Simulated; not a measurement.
# Al2, PBE: a self-consistent calculation at fixed positions

Program: an electronic-structure code (development build), plane waves with its own PAW datasets. The cell is a slab in vacuum. It was generated, and needn't be a real material.

## Input

Lengths are in Å, energies in eV and positions fractional. Keys for the starting density, mixing and convergence are left out.

```yaml
crystal:
  lattice:
    - [4.28769, 0.0, 0.0]
    - [0.01503, -2.795331, 0.0]
    - [0.0, 0.0, 18.67951392]
  atoms:
    - { symbol: Al, position: [0.204294, 0.353255, 0.54495604] }
    - { symbol: Al, position: [0.765522, 0.284155, 0.45504396] }
kpoints:
  mp_grid: { grid: [4, 6, 1], shift: [0.5, 0.5, 0.0] }
magnetization:
  spin_polarized: false
scf:
  occupations: { method: fermi_dirac }
  lower_state_search: "off"
hamiltonian:
  pseudopotentials: { kind: paw }
  xc: pbe
efield:
  axis: 3
  dipole_correction: true
  amplitude: 0.078
basis:
  ecutwfc: 420
```

## Result

- Free energy: -1073.0517 eV per cell, -536.5258 eV per atom (its zero depends on the PAW datasets)
- Energy extrapolated to zero smearing: -1073.0327 eV per cell
- Valence electrons: 6
- k-points at the start of the run: 12
- Spin: not polarised

Electrons near each atom are the smooth valence density's integral over a sphere (radii in Å: Al 1.40). The spheres may overlap, only waves up to 11 Å⁻¹ are summed, and the values aren't ionic charges.

| Atom | Electrons |
|---|---|
| Al 1 | 1.84 |
| Al 2 | 1.84 |

Long-wave Fourier components of the smooth valence density, as its integral over the cell times exp(-iG·r), in electrons:

| h k l | d, Å | Re | Im |
|---|---|---|---|
| 0 0 1 | 18.680 | -5.53 | -0.01 |
| 0 0 2 | 9.340 | 4.30 | 0.01 |
| 0 0 3 | 6.226 | -2.77 | -0.01 |
| 0 0 4 | 4.670 | 1.39 | 0.00 |
| 1 0 0 | 4.288 | 0.51 | 0.05 |
| 1 0 1 | 4.179 | 0.14 | 0.01 |
| 1 0 -1 | 4.179 | -1.10 | -0.11 |
| 1 0 2 | 3.897 | -0.65 | -0.06 |
| 1 0 -2 | 3.897 | 1.43 | 0.14 |
| 0 0 5 | 3.736 | -0.43 | 0.00 |
| 1 0 3 | 3.531 | 0.88 | 0.09 |
| 1 0 -3 | 3.531 | -1.44 | -0.14 |
| 1 0 4 | 3.158 | -0.83 | -0.08 |
| 1 0 -4 | 3.158 | 1.18 | 0.11 |

This state isn't known to be the ground state.
